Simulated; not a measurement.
# Sr2H2Ge2Ga2, a composed functional: a self-consistent calculation at fixed positions

Program: an electronic-structure code (development build), plane waves with its own PAW datasets. The cell is a known structure type with other elements put in, at an estimated volume, with no exact symmetry. It was generated, and needn't be a real material.

## Input

Lengths are in Å, energies in eV and positions fractional. Keys for the starting density, mixing and convergence are left out.

```yaml
crystal:
  lattice:
    - [4.19744675, -0.12551046, -4.8928917]
    - [-2.0773483, 3.62574863, 0.11051705]
    - [4.10057735, 0.11894608, 4.81058395]
  atoms:
    - { symbol: Sr, position: [0.004859, 0.977413, 0.990396] }
    - { symbol: Sr, position: [0.511654, 0.993174, 0.499631] }
    - { symbol: H, position: [0.375397, 0.317431, 0.282106] }
    - { symbol: H, position: [0.880008, 0.353395, 0.79569] }
    - { symbol: Ge, position: [0.456479, 0.666432, 0.877388] }
    - { symbol: Ge, position: [0.947333, 0.684368, 0.375106] }
    - { symbol: Ga, position: [0.060095, 0.364598, 0.61685] }
    - { symbol: Ga, position: [0.539118, 0.298554, 0.105708] }
kpoints:
  mp_grid: { grid: [3, 5, 3], shift: [0.0, 0.0, 0.0] }
magnetization:
  spin_polarized: false
scf:
  occupations: { method: tetrahedron }
  lower_state_search: "off"
hamiltonian:
  pseudopotentials: { kind: paw }
  xc: { exchange: { rpbe: 0.35, rpw86: 0.65 }, correlation: pbesol }
basis:
  ecutwfc: 420
```

## Result

- Free energy: -23459.5687 eV per cell, -2932.4461 eV per atom (its zero depends on the PAW datasets)
- Valence electrons: 76
- k-points at the start of the run: 23
- Spin: not polarised

Electrons near each atom are the smooth valence density's integral over a sphere (radii in Å: Sr 1.40, H 0.66, Ge 1.40, Ga 1.40). The spheres may overlap, only waves up to 11 Å⁻¹ are summed, and the values aren't ionic charges.

| Atom | Electrons |
|---|---|
| Sr 1 | 8.13 |
| Sr 2 | 8.10 |
| H 3 | 0.71 |
| H 4 | 0.71 |
| Ge 5 | 13.19 |
| Ge 6 | 13.12 |
| Ga 7 | 12.32 |
| Ga 8 | 12.36 |

Long-wave Fourier components of the smooth valence density, as its integral over the cell times exp(-iG·r), in electrons:

| h k l | d, Å | Re | Im |
|---|---|---|---|
| 0 0 1 | 5.799 | 0.70 | 0.93 |
| 1 0 0 | 5.757 | -0.61 | -0.44 |
| 1 0 -1 | 4.846 | -26.2 | 0.50 |
| 1 -1 0 | 3.910 | -1.07 | -1.41 |
| 0 1 -1 | 3.762 | 2.12 | 1.42 |
| 0 1 0 | 3.621 | -8.98 | 1.86 |
| 1 -1 1 | 3.601 | -11.5 | -2.54 |
| 1 0 1 | 3.598 | -10.4 | -1.01 |
| 1 -1 -1 | 2.973 | 38.8 | 0.04 |
| 1 0 -2 | 2.956 | 0.26 | -0.24 |
| 2 -1 0 | 2.950 | 12.1 | -3.62 |
| 2 0 -1 | 2.939 | -0.26 | 0.94 |
| 0 0 2 | 2.900 | 10.9 | 2.76 |
| 2 0 0 | 2.879 | 38.7 | 0.94 |

This state isn't known to be the ground state.
